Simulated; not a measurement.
# O2Mo2Ca, a composed functional: a self-consistent calculation at fixed positions

Program: an electronic-structure code (development build), plane waves with its own PAW datasets. The cell is disordered. It was generated, and needn't be a real material.

## Input

Lengths are in Å, energies in eV and positions fractional. Keys for the starting density, mixing and convergence are left out.

```yaml
crystal:
  lattice:
    - [3.61035, -0.414298, -0.49503]
    - [0.723028, 4.995821, 0.366412]
    - [-1.026423, 0.54299, 4.251652]
  atoms:
    - { symbol: O, position: [0.811057, 0.906976, 0.494469] }
    - { symbol: O, position: [0.89975, 0.398193, 0.697254] }
    - { symbol: Mo, position: [0.105932, 0.912556, 0.033032] }
    - { symbol: Mo, position: [0.370706, 0.168642, 0.569111] }
    - { symbol: Ca, position: [0.650979, 0.468348, 0.102125] }
kpoints:
  mp_grid: { grid: [5, 4, 5], shift: [0.0, 0.0, 0.5] }
magnetization:
  spin_polarized: false
scf:
  occupations: { method: fermi_dirac, width: 0.1271 }
  lower_state_search: "off"
hamiltonian:
  pseudopotentials: { kind: paw }
  xc: { exchange: { b88: 0.54, pbe: 0.46 }, correlation: pbe }
basis:
  ecutwfc: 420
```

## Result

- Free energy: -12880.8652 eV per cell, -2576.1730 eV per atom (its zero depends on the PAW datasets)
- Energy extrapolated to zero smearing: -12880.7357 eV per cell
- Valence electrons: 50
- k-points at the start of the run: 51
- Spin: not polarised

Electrons near each atom are the smooth valence density's integral over a sphere (radii in Å: O 0.95, Mo 1.40, Ca 1.40). The spheres may overlap, only waves up to 11 Å⁻¹ are summed, and the values aren't ionic charges.

| Atom | Electrons |
|---|---|
| O 1 | 5.53 |
| O 2 | 5.57 |
| Mo 3 | 12.49 |
| Mo 4 | 12.64 |
| Ca 5 | 8.76 |

Long-wave Fourier components of the smooth valence density, as its integral over the cell times exp(-iG·r), in electrons:

| h k l | d, Å | Re | Im |
|---|---|---|---|
| 0 1 0 | 4.979 | 7.30 | -5.66 |
| 0 0 1 | 4.023 | -0.34 | 2.56 |
| 0 1 1 | 3.444 | 1.97 | 8.83 |
| 1 0 0 | 3.390 | 2.83 | 0.60 |
| 1 0 -1 | 3.281 | 3.94 | -2.63 |
| 1 1 0 | 2.921 | 1.87 | -2.78 |
| 0 1 -1 | 2.888 | -9.01 | 7.04 |
| 1 -1 -1 | 2.822 | 1.43 | -1.43 |
| 1 -1 0 | 2.697 | 5.72 | -15.3 |
| 1 1 -1 | 2.664 | 15.7 | -0.25 |
| 0 2 0 | 2.490 | 6.68 | 9.05 |
| 0 2 1 | 2.309 | 7.49 | 2.92 |
| 1 0 1 | 2.210 | 4.21 | 0.69 |
| 1 1 1 | 2.146 | 13.3 | -11.7 |

This state isn't known to be the ground state.
